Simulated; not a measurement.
# PdPtF5I, r2SCAN with spin-orbit coupling: a self-consistent calculation at fixed positions

Program: an electronic-structure code (development build), plane waves with its own PAW datasets. The cell is a crystal's, with a point defect. It was generated, and needn't be a real material.

## Input

Lengths are in Å, energies in eV and positions fractional. Keys for the starting density, mixing and convergence are left out.

```yaml
crystal:
  lattice:
    - [5.781719, -0.171989, -0.171211]
    - [-3.039806, 5.055157, 0.087916]
    - [-0.062873, -3.310243, 5.259485]
  atoms:
    - { symbol: Pd, position: [0.994254, 0.004284, 0.002387], spin: 1, spin_axis: [-0.01012, -0.53264, 0.84628] }
    - { symbol: Pt, position: [0.496993, 0.000506, 0.489695] }
    - { symbol: F, position: [0.274535, 0.163316, 0.739415] }
    - { symbol: F, position: [0.56602, 0.840085, 0.731722] }
    - { symbol: F, position: [0.895151, 0.469841, 0.733926] }
    - { symbol: F, position: [0.725442, 0.839395, 0.257978] }
    - { symbol: I, position: [0.415973, 0.145258, 0.26625] }
    - { symbol: F, position: [0.10555, 0.524712, 0.255691] }
kpoints:
  mp_grid: { grid: [4, 4, 4], shift: [0.5, 0.5, 0.5] }
magnetization:
  noncollinear: true
  spin_orbit: true
scf:
  occupations: { method: fermi_dirac }
hamiltonian:
  pseudopotentials: { kind: paw_fr }
  xc: r2scan
total_charge: 2
basis:
  ecutwfc: 500
```

## Result

- Free energy: -31053.2309 eV per cell, -3881.6539 eV per atom (its zero depends on the PAW datasets)
- Energy extrapolated to zero smearing: -31053.1966 eV per cell
- Valence electrons: 86
- k-points at the start of the run: 64
- Spin: spinor wavefunctions
- Total spin moment of the cell: about (0.1, -1.0, 1.6) μB

Electrons near each atom are the smooth valence density's integral over a sphere (radii in Å: Pd 1.40, Pt 1.40, F 0.96, I 1.40). The spheres may overlap, only waves up to 11 Å⁻¹ are summed, and the values aren't ionic charges. The spin moments are the program's own, under a smooth weight round each atom that overlaps its neighbours', so an atom can show some of a neighbour's spin and they needn't add up to the total.

| Atom | Electrons | Spin moment (x, y, z), μB |
|---|---|---|
| Pd 1 | 16.52 | 0.01, -0.52, 0.80 |
| Pt 2 | 16.82 | 0.01, -0.04, 0.09 |
| F 3 | 6.49 | 0.00, -0.04, 0.07 |
| F 4 | 6.55 | 0.01, -0.04, 0.06 |
| F 5 | 6.52 | 0.01, -0.04, 0.07 |
| F 6 | 6.51 | 0.01, -0.04, 0.07 |
| I 7 | 15.32 | 0.01, -0.12, 0.19 |
| F 8 | 6.54 | 0.00, -0.04, 0.07 |

Long-wave Fourier components of the smooth valence density, as its integral over the cell times exp(-iG·r), in electrons:

| h k l | d, Å | Re | Im |
|---|---|---|---|
| 0 0 1 | 5.254 | -3.34 | -8.29 |
| 1 -1 0 | 4.947 | -3.83 | -5.96 |
| 0 1 -1 | 4.736 | 2.38 | 6.13 |
| 1 0 0 | 4.579 | -8.33 | -3.85 |
| 1 0 -1 | 4.237 | 32.3 | -4.74 |
| 0 1 0 | 4.196 | 32.2 | -5.28 |
| 1 -1 1 | 4.194 | 22.9 | 3.26 |
| 1 -1 -1 | 3.205 | 27.0 | 0.59 |
| 0 1 -2 | 3.088 | 16.9 | 0.77 |
| 1 0 1 | 2.986 | 19.5 | 4.83 |
| 1 -2 1 | 2.946 | 2.17 | -0.70 |
| 2 -1 0 | 2.883 | 3.80 | 5.28 |
| 1 1 -1 | 2.798 | 5.16 | -4.72 |
| 1 0 -2 | 2.710 | 5.95 | 5.65 |

This state isn't known to be the ground state.
